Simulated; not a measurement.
# Se12Ga, r2SCAN: a self-consistent calculation at fixed positions

Program: an electronic-structure code (development build), plane waves with its own PAW datasets. The cell is a known structure type with other elements put in, then strained and with its atoms displaced. It was generated, and needn't be a real material.

## Input

Lengths are in Å, energies in eV and positions fractional. Keys for the starting density, mixing and convergence are left out.

```yaml
crystal:
  lattice:
    - [-0.012486, 5.389667, 5.530026]
    - [5.146843, 0.273281, 5.244258]
    - [5.2055, 5.162556, 0.214624]
  atoms:
    - { symbol: Se, position: [0.601412, 0.603728, 0.601853] }
    - { symbol: Se, position: [0.200643, 0.595263, 0.613141] }
    - { symbol: Se, position: [0.594111, 0.601127, 0.200663] }
    - { symbol: Se, position: [0.601128, 0.183562, 0.613981] }
    - { symbol: Se, position: [0.869966, 0.858812, 0.862398] }
    - { symbol: Se, position: [0.400876, 0.868168, 0.859663] }
    - { symbol: Se, position: [0.862783, 0.862592, 0.394072] }
    - { symbol: Se, position: [0.859719, 0.408292, 0.872995] }
    - { symbol: Se, position: [0.3725, 0.356477, 0.365808] }
    - { symbol: Se, position: [0.921153, 0.360093, 0.351279] }
    - { symbol: Se, position: [0.353942, 0.369554, 0.91468] }
    - { symbol: Se, position: [0.350318, 0.924487, 0.356927] }
    - { symbol: Ga, position: [0.006385, 0.986545, 0.999708] }
kpoints:
  mp_grid: { grid: [3, 3, 3], shift: [0.0, 0.5, 0.5] }
magnetization:
  spin_polarized: false
scf:
  occupations: { method: gaussian, width: 0.0374 }
  lower_state_search: "off"
hamiltonian:
  pseudopotentials: { kind: paw }
  xc: r2scan
basis:
  ecutwfc: 500
```

## Result

- Free energy: -69521.7895 eV per cell, -5347.8300 eV per atom (its zero depends on the PAW datasets)
- Energy extrapolated to zero smearing: -69521.7872 eV per cell
- Valence electrons: 205
- k-points at the start of the run: 14
- Spin: not polarised

Electrons near each atom are the smooth valence density's integral over a sphere (radii in Å: Se 1.40, Ga 1.40). The spheres may overlap, only waves up to 11 Å⁻¹ are summed, and the values aren't ionic charges.

| Atom | Electrons |
|---|---|
| Se 1 | 14.94 |
| Se 2 | 15.03 |
| Se 3 | 14.97 |
| Se 4 | 14.97 |
| Se 5 | 14.98 |
| Se 6 | 14.99 |
| Se 7 | 15.00 |
| Se 8 | 14.97 |
| Se 9 | 14.96 |
| Se 10 | 14.89 |
| Se 11 | 15.01 |
| Se 12 | 14.97 |
| Ga 13 | 12.18 |

Long-wave Fourier components of the smooth valence density, as its integral over the cell times exp(-iG·r), in electrons:

| h k l | d, Å | Re | Im |
|---|---|---|---|
| 1 0 0 | 6.200 | -16.6 | 8.59 |
| 1 1 1 | 6.182 | -17.5 | -10.5 |
| 0 0 1 | 5.852 | -14.4 | 10.8 |
| 0 1 0 | 5.764 | -16.0 | 11.5 |
| 1 1 0 | 5.261 | 10.4 | 0.93 |
| 0 1 1 | 5.182 | 7.83 | 0.52 |
| 1 0 1 | 5.122 | 14.5 | -1.56 |
| 2 1 1 | 3.860 | 16.2 | 6.18 |
| 1 0 -1 | 3.718 | 16.9 | 1.23 |
| 1 2 1 | 3.666 | 15.6 | 2.82 |
| 1 1 2 | 3.661 | 15.2 | -1.39 |
| 1 -1 0 | 3.625 | 16.6 | -2.05 |
| 0 1 -1 | 3.506 | 15.0 | 1.62 |
| 2 1 0 | 3.258 | 16.8 | 14.0 |

This state isn't known to be the ground state.
